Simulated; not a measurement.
# PN2, a composed functional: a self-consistent calculation at fixed positions

Program: an electronic-structure code (development build), plane waves with its own PAW datasets. The system is an isolated atom, molecule or cluster in a periodic box.

## Input

Lengths are in Å, energies in eV and positions fractional. Keys for the starting density, mixing and convergence are left out.

```yaml
crystal:
  lattice:
    - [11.723972, 0.0, 0.0]
    - [0.0, 11.723972, 0.0]
    - [0.0, 0.0, 11.723972]
  atoms:
    - { symbol: P, position: [0.5, 0.5, 0.5] }
    - { symbol: "N", position: [0.5, 0.480648692, 0.382003783] }
    - { symbol: "N", position: [0.5, 0.405882276, 0.580650613] }
kpoints:
  mp_grid: { grid: [1, 1, 1], shift: [0.0, 0.0, 0.0] }
magnetization:
  spin_polarized: true
scf:
  occupations: { method: fermi_dirac }
hamiltonian:
  pseudopotentials: { kind: paw }
  xc:
    exchange: { pbe: { weight: 1.0, kappa: 1.066, mu: 0.1449 } }
    correlation: pbe
basis:
  ecutwfc: 420
```

## Result

- Free energy: -1493.9246 eV per cell, -497.9749 eV per atom (its zero depends on the PAW datasets)
- Energy extrapolated to zero smearing: -1493.9141 eV per cell
- Valence electrons: 15
- k-points at the start of the run: 1
- Spin: collinear
- Total spin moment of the cell: about -1.0 μB

Electrons near each atom are the smooth valence density's integral over a sphere (radii in Å: P 1.39, N 1.02). The spheres may overlap, only waves up to 11 Å⁻¹ are summed, and the values aren't ionic charges. The spin moments are the program's own, from other spheres that don't overlap.

| Atom | Electrons | Spin moment, μB |
|---|---|---|
| P 1 | 7.18 | 0.01 |
| N 2 | 4.98 | -0.24 |
| N 3 | 4.88 | -0.32 |

Long-wave Fourier components of the smooth valence density, as its integral over the cell times exp(-iG·r), in electrons:

| h k l | d, Å | Re | Im |
|---|---|---|---|
| 0 0 1 | 11.724 | -12.3 | -0.99 |
| 0 1 0 | 11.724 | -13.5 | -3.50 |
| 1 0 0 | 11.724 | -14.4 | 0.00 |
| 0 1 1 | 8.290 | 12.1 | 4.24 |
| 0 1 -1 | 8.290 | 10.1 | 1.52 |
| 1 0 1 | 8.290 | 11.8 | 0.96 |
| 1 0 -1 | 8.290 | 11.8 | -0.96 |
| 1 1 0 | 8.290 | 12.9 | 3.39 |
| 1 -1 0 | 8.290 | 12.9 | -3.39 |
| 1 1 1 | 6.769 | -11.6 | -4.10 |
| 1 1 -1 | 6.769 | -9.68 | -1.47 |
| 1 -1 1 | 6.769 | -9.68 | 1.47 |
| 1 -1 -1 | 6.769 | -11.6 | 4.10 |
| 0 0 2 | 5.862 | 6.17 | 0.70 |

This state isn't known to be the ground state.
